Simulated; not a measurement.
# Hg4Br4S4Cu4, r2SCAN: a self-consistent calculation at fixed positions

Program: an electronic-structure code (development build), plane waves with its own PAW datasets. The cell is strained, with displaced atoms. It was generated, and needn't be a real material.

## Input

Lengths are in Å, energies in eV and positions fractional. Keys for the starting density, mixing and convergence are left out.

```yaml
crystal:
  lattice:
    - [9.641063, -0.024733, -0.0325]
    - [-0.022694, 9.213201, -0.043845]
    - [-0.013436, -0.019756, 4.070118]
  atoms:
    - { symbol: Hg, position: [0.238445, 0.223443, 0.49522] }
    - { symbol: Hg, position: [0.735171, 0.782975, 0.533475] }
    - { symbol: Br, position: [0.258321, 0.981841, 0.998987] }
    - { symbol: Br, position: [0.744859, 0.019785, 0.005927] }
    - { symbol: Hg, position: [0.509951, 0.49169, 0.481838] }
    - { symbol: Hg, position: [0.996457, 0.496613, 0.520096] }
    - { symbol: S, position: [0.479909, 0.254014, 0.499619] }
    - { symbol: S, position: [0.51138, 0.734769, 0.516509] }
    - { symbol: S, position: [0.992846, 0.756448, 0.499923] }
    - { symbol: S, position: [0.0244, 0.251422, 0.502984] }
    - { symbol: Br, position: [0.248609, 0.559183, 0.985089] }
    - { symbol: Br, position: [0.756807, 0.482486, 0.022035] }
    - { symbol: Cu, position: [0.589543, 0.20438, 0.956838] }
    - { symbol: Cu, position: [0.430143, 0.784235, 0.984963] }
    - { symbol: Cu, position: [0.075245, 0.807094, 0.972901] }
    - { symbol: Cu, position: [0.91951, 0.214191, 0.002522] }
kpoints:
  mp_grid: { grid: [2, 2, 5], shift: [0.0, 0.5, 0.0] }
magnetization:
  spin_polarized: false
scf:
  occupations: { method: fermi_dirac, width: 0.0895 }
  lower_state_search: "off"
hamiltonian:
  pseudopotentials: { kind: paw }
  xc: r2scan
basis:
  ecutwfc: 500
```

## Result

- Free energy: -96634.8726 eV per cell, -6039.6795 eV per atom (its zero depends on the PAW datasets)
- Energy extrapolated to zero smearing: -96634.8725 eV per cell
- Valence electrons: 208
- k-points at the start of the run: 10
- Spin: not polarised

Electrons near each atom are the smooth valence density's integral over a sphere (radii in Å: Hg 1.40, Br 1.40, S 1.32, Cu 1.40). The spheres may overlap, only waves up to 11 Å⁻¹ are summed, and the values aren't ionic charges.

| Atom | Electrons |
|---|---|
| Hg 1 | 18.92 |
| Hg 2 | 18.74 |
| Br 3 | 6.19 |
| Br 4 | 6.23 |
| Hg 5 | 18.85 |
| Hg 6 | 18.69 |
| S 7 | 5.70 |
| S 8 | 5.86 |
| S 9 | 5.53 |
| S 10 | 5.91 |
| Br 11 | 6.11 |
| Br 12 | 6.09 |
| Cu 13 | 18.61 |
| Cu 14 | 18.67 |
| Cu 15 | 18.68 |
| Cu 16 | 18.50 |

Long-wave Fourier components of the smooth valence density, as its integral over the cell times exp(-iG·r), in electrons:

| h k l | d, Å | Re | Im |
|---|---|---|---|
| 1 0 0 | 9.641 | -0.31 | 3.16 |
| 0 1 0 | 9.213 | -11.1 | -0.32 |
| 1 -1 0 | 6.678 | 1.33 | 2.92 |
| 1 1 0 | 6.644 | 0.95 | -4.93 |
| 2 0 0 | 4.820 | 34.4 | -8.24 |
| 0 2 0 | 4.606 | -53.9 | 2.66 |
| 2 -1 0 | 4.280 | -27.5 | -5.02 |
| 2 1 0 | 4.262 | -27.5 | -0.72 |
| 1 -2 0 | 4.165 | -1.57 | -2.89 |
| 1 2 0 | 4.148 | 4.32 | 4.56 |
| 0 0 1 | 4.070 | 5.99 | 11.5 |
| 1 0 -1 | 3.759 | 3.27 | 1.56 |
| 1 0 1 | 3.740 | -1.88 | 1.67 |
| 0 1 -1 | 3.736 | 44.8 | -0.43 |

This state isn't known to be the ground state.
